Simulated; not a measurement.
# Ba2Ti2O6, PBE +U: a self-consistent calculation at fixed positions

Program: an electronic-structure code (development build), plane waves with its own PAW datasets. The cell matches entry 1559964 of the Crystallography Open Database, at 1.013 times its volume per atom.

## Input

Lengths are in Å, energies in eV and positions fractional. Keys for the starting density, mixing and convergence are left out.

```yaml
crystal:
  lattice:
    - [4.00787703, 4.00787703, 0.0]
    - [4.00787703, -4.00787703, 0.0]
    - [0.0, 0.0, 4.04056894]
  atoms:
    - { symbol: Ba, position: [0.0, 0.0, 0.0], spin: 0.6 }
    - { symbol: Ba, position: [0.5, 0.5, 0.0], spin: 0.6 }
    - { symbol: Ti, position: [0.0, 0.5, 0.522], spin: -4.06 }
    - { symbol: Ti, position: [0.5, 0.0, 0.522], spin: 4.06 }
    - { symbol: O, position: [0.0, 0.5, 0.979], spin: 0.6 }
    - { symbol: O, position: [0.5, 0.0, 0.979], spin: 0.6 }
    - { symbol: O, position: [0.25, 0.25, 0.488], spin: 0.6 }
    - { symbol: O, position: [0.75, 0.75, 0.488], spin: 0.6 }
    - { symbol: O, position: [0.25, 0.75, 0.488], spin: 0.6 }
    - { symbol: O, position: [0.75, 0.25, 0.488], spin: 0.6 }
kpoints:
  mp_grid: { grid: [3, 3, 5], shift: [0.0, 0.0, 0.5] }
magnetization:
  spin_polarized: true
scf:
  occupations: { method: fermi_dirac }
  lower_state_search: "off"
hamiltonian:
  pseudopotentials: { kind: paw }
  xc: pbe
  hubbard:
    projectors: all-electron-ortho-atomic
    sites: [{ species: Ti, l: d, u: 2.22, j: 0.97 }]
total_charge: -1
basis:
  ecutwfc: 420
```

## Result

- Free energy: -20304.0511 eV per cell, -2030.4051 eV per atom (its zero depends on the PAW datasets)
- Valence electrons: 81
- Spin: collinear
- Total spin moment of the cell: about -0.8 μB

Electrons near each atom are the smooth valence density's integral over a sphere (radii in Å: Ba 1.40, Ti 1.40, O 0.95). The spheres may overlap, only waves up to 11 Å⁻¹ are summed, and the values aren't ionic charges. The spin moments are the program's own, from other spheres that don't overlap.

| Atom | Electrons | Spin moment, μB |
|---|---|---|
| Ba 1 | 7.50 | -0.01 |
| Ba 2 | 7.50 | -0.01 |
| Ti 3 | 11.91 | -0.25 |
| Ti 4 | 11.91 | -0.25 |
| O 5 | 5.76 | 0.02 |
| O 6 | 5.76 | 0.02 |
| O 7 | 5.74 | 0.01 |
| O 8 | 5.74 | 0.01 |
| O 9 | 5.74 | 0.01 |
| O 10 | 5.74 | 0.01 |

Long-wave Fourier components of the smooth valence density, as its integral over the cell times exp(-iG·r), in electrons:

| h k l | d, Å | Re | Im |
|---|---|---|---|
| 0 0 1 | 4.041 | -17.2 | 2.24 |
| 1 1 0 | 4.008 | -17.2 | 0.00 |
| 1 -1 0 | 4.008 | -17.2 | 0.00 |
| 1 1 1 | 2.845 | 11.2 | -3.11 |
| 1 1 -1 | 2.845 | 11.2 | 3.11 |
| 1 -1 1 | 2.845 | 11.2 | -3.11 |
| 1 -1 -1 | 2.845 | 11.2 | 3.11 |
| 0 2 0 | 2.834 | 11.2 | 0.00 |
| 2 0 0 | 2.834 | 11.2 | 0.00 |
| 0 2 1 | 2.320 | 14.2 | 3.70 |
| 0 2 -1 | 2.320 | 14.2 | -3.70 |
| 2 0 1 | 2.320 | 14.2 | 3.70 |
| 2 0 -1 | 2.320 | 14.2 | -3.70 |
| 0 0 2 | 2.020 | 29.5 | 0.86 |

This state isn't known to be the ground state.
